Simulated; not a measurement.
# Mg2Br4, a composed functional: a self-consistent calculation at fixed positions

Program: an electronic-structure code (development build), plane waves with its own PAW datasets. The cell is strained, with displaced atoms. It was generated, and needn't be a real material.

## Input

Lengths are in Å, energies in eV and positions fractional. Keys for the starting density, mixing and convergence are left out.

```yaml
crystal:
  lattice:
    - [5.693633, 3.296734, 0.033261]
    - [-1.88437, 3.273339, -0.006517]
    - [3.82168, 0.018201, 6.252536]
  atoms:
    - { symbol: Mg, position: [0.076534, 0.914827, 0.926056] }
    - { symbol: Mg, position: [0.517851, 0.506797, 0.01984] }
    - { symbol: Br, position: [0.049376, 0.556524, 0.268466] }
    - { symbol: Br, position: [0.53243, 0.109762, 0.271346] }
    - { symbol: Br, position: [0.508436, 0.936983, 0.734821] }
    - { symbol: Br, position: [0.959647, 0.348707, 0.720613] }
kpoints:
  mp_grid: { grid: [3, 5, 3], shift: [0.5, 0.0, 0.0] }
magnetization:
  spin_polarized: false
scf:
  occupations: { method: gaussian, width: 0.0128 }
  lower_state_search: "off"
hamiltonian:
  pseudopotentials: { kind: paw }
  xc: { exchange: { pbe: 0.89, slater: 0.11 }, correlation: vwn5 }
basis:
  ecutwfc: 420
```

## Result

- Free energy: -15109.5426 eV per cell, -2518.2571 eV per atom (its zero depends on the PAW datasets)
- Energy extrapolated to zero smearing: -15109.5426 eV per cell
- Valence electrons: 48
- k-points at the start of the run: 23
- Spin: not polarised

Electrons near each atom are the smooth valence density's integral over a sphere (radii in Å: Mg 1.40, Br 1.40). The spheres may overlap, only waves up to 11 Å⁻¹ are summed, and the values aren't ionic charges.

| Atom | Electrons |
|---|---|
| Mg 1 | 8.75 |
| Mg 2 | 8.90 |
| Br 3 | 6.11 |
| Br 4 | 6.16 |
| Br 5 | 6.18 |
| Br 6 | 6.16 |

Long-wave Fourier components of the smooth valence density, as its integral over the cell times exp(-iG·r), in electrons:

| h k l | d, Å | Re | Im |
|---|---|---|---|
| 0 0 1 | 6.232 | 13.6 | 2.66 |
| 1 0 1 | 5.843 | -2.38 | 1.54 |
| 1 0 0 | 5.794 | -1.30 | -1.94 |
| 0 1 -1 | 3.618 | -0.43 | -1.50 |
| 0 1 0 | 3.611 | -0.39 | 1.38 |
| 1 0 2 | 3.529 | 0.44 | 4.53 |
| 1 0 -1 | 3.497 | -1.89 | -6.23 |
| 2 0 1 | 3.289 | 7.11 | -5.37 |
| 1 1 0 | 3.279 | 5.25 | -0.32 |
| 1 -1 1 | 3.272 | 9.65 | -4.82 |
| 0 0 2 | 3.116 | -0.93 | 3.84 |
| 2 0 2 | 2.921 | 4.50 | -2.00 |
| 1 -1 2 | 2.907 | 24.1 | -4.29 |
| 1 1 1 | 2.904 | 20.7 | 1.88 |

This state isn't known to be the ground state.
